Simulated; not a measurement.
# Rb2MoNaTe6, a composed functional: a self-consistent calculation at fixed positions

Program: an electronic-structure code (development build), plane waves with its own PAW datasets. The cell is a known structure type with other elements put in, at an estimated volume. It was generated, and needn't be a real material.

## Input

Lengths are in Å, energies in eV and positions fractional. Keys for the starting density, mixing and convergence are left out.

```yaml
crystal:
  lattice:
    - [0.0, 5.14983314, 5.14983314]
    - [5.14983314, 0.0, 5.14983314]
    - [5.14983314, 5.14983314, 0.0]
  atoms:
    - { symbol: Rb, position: [0.25, 0.25, 0.25] }
    - { symbol: Rb, position: [0.75, 0.75, 0.75] }
    - { symbol: Mo, position: [0.0, 0.0, 0.0] }
    - { symbol: Na, position: [0.5, 0.5, 0.5] }
    - { symbol: Te, position: [0.765, 0.235, 0.235] }
    - { symbol: Te, position: [0.235, 0.765, 0.235] }
    - { symbol: Te, position: [0.235, 0.765, 0.765] }
    - { symbol: Te, position: [0.765, 0.235, 0.765] }
    - { symbol: Te, position: [0.235, 0.235, 0.765] }
    - { symbol: Te, position: [0.765, 0.765, 0.235] }
kpoints:
  mp_grid: { grid: [3, 3, 3], shift: [0.0, 0.0, 0.0] }
magnetization:
  spin_polarized: false
scf:
  occupations: { method: fermi_dirac }
  lower_state_search: "off"
hamiltonian:
  pseudopotentials: { kind: paw }
  xc: { exchange: r2scan, correlation: pbe }
basis:
  ecutwfc: 500
```

## Result

- Free energy: -54976.0940 eV per cell, -5497.6094 eV per atom (its zero depends on the PAW datasets)
- Energy extrapolated to zero smearing: -54975.9023 eV per cell
- Valence electrons: 137
- k-points at the start of the run: 4
- Spin: not polarised

Electrons near each atom are the smooth valence density's integral over a sphere (radii in Å: Rb 1.40, Mo 1.40, Na 1.40, Te 1.40). The spheres may overlap, only waves up to 11 Å⁻¹ are summed, and the values aren't ionic charges.

| Atom | Electrons |
|---|---|
| Rb 1 | 7.50 |
| Rb 2 | 7.50 |
| Mo 3 | 13.65 |
| Na 4 | 8.68 |
| Te 5 | 14.29 |
| Te 6 | 14.29 |
| Te 7 | 14.29 |
| Te 8 | 14.29 |
| Te 9 | 14.29 |
| Te 10 | 14.29 |

Long-wave Fourier components of the smooth valence density, as its integral over the cell times exp(-iG·r), in electrons:

| h k l | d, Å | Re | Im |
|---|---|---|---|
| 0 0 1 | 5.947 | 11.4 | 0.00 |
| 0 1 0 | 5.947 | 11.4 | 0.00 |
| 1 0 0 | 5.947 | 11.4 | 0.00 |
| 1 1 1 | 5.947 | 11.4 | 0.00 |
| 0 1 1 | 5.150 | 32.4 | 0.00 |
| 1 0 1 | 5.150 | 32.4 | 0.00 |
| 1 1 0 | 5.150 | 32.4 | 0.00 |
| 0 1 -1 | 3.642 | 5.50 | 0.00 |
| 1 0 -1 | 3.642 | 5.50 | 0.00 |
| 1 1 2 | 3.642 | 5.50 | 0.00 |
| 1 2 1 | 3.642 | 5.50 | 0.00 |
| 1 -1 0 | 3.642 | 5.50 | 0.00 |
| 2 1 1 | 3.642 | 5.50 | 0.00 |
| 0 1 2 | 3.106 | -0.35 | 0.00 |

This state isn't known to be the ground state.
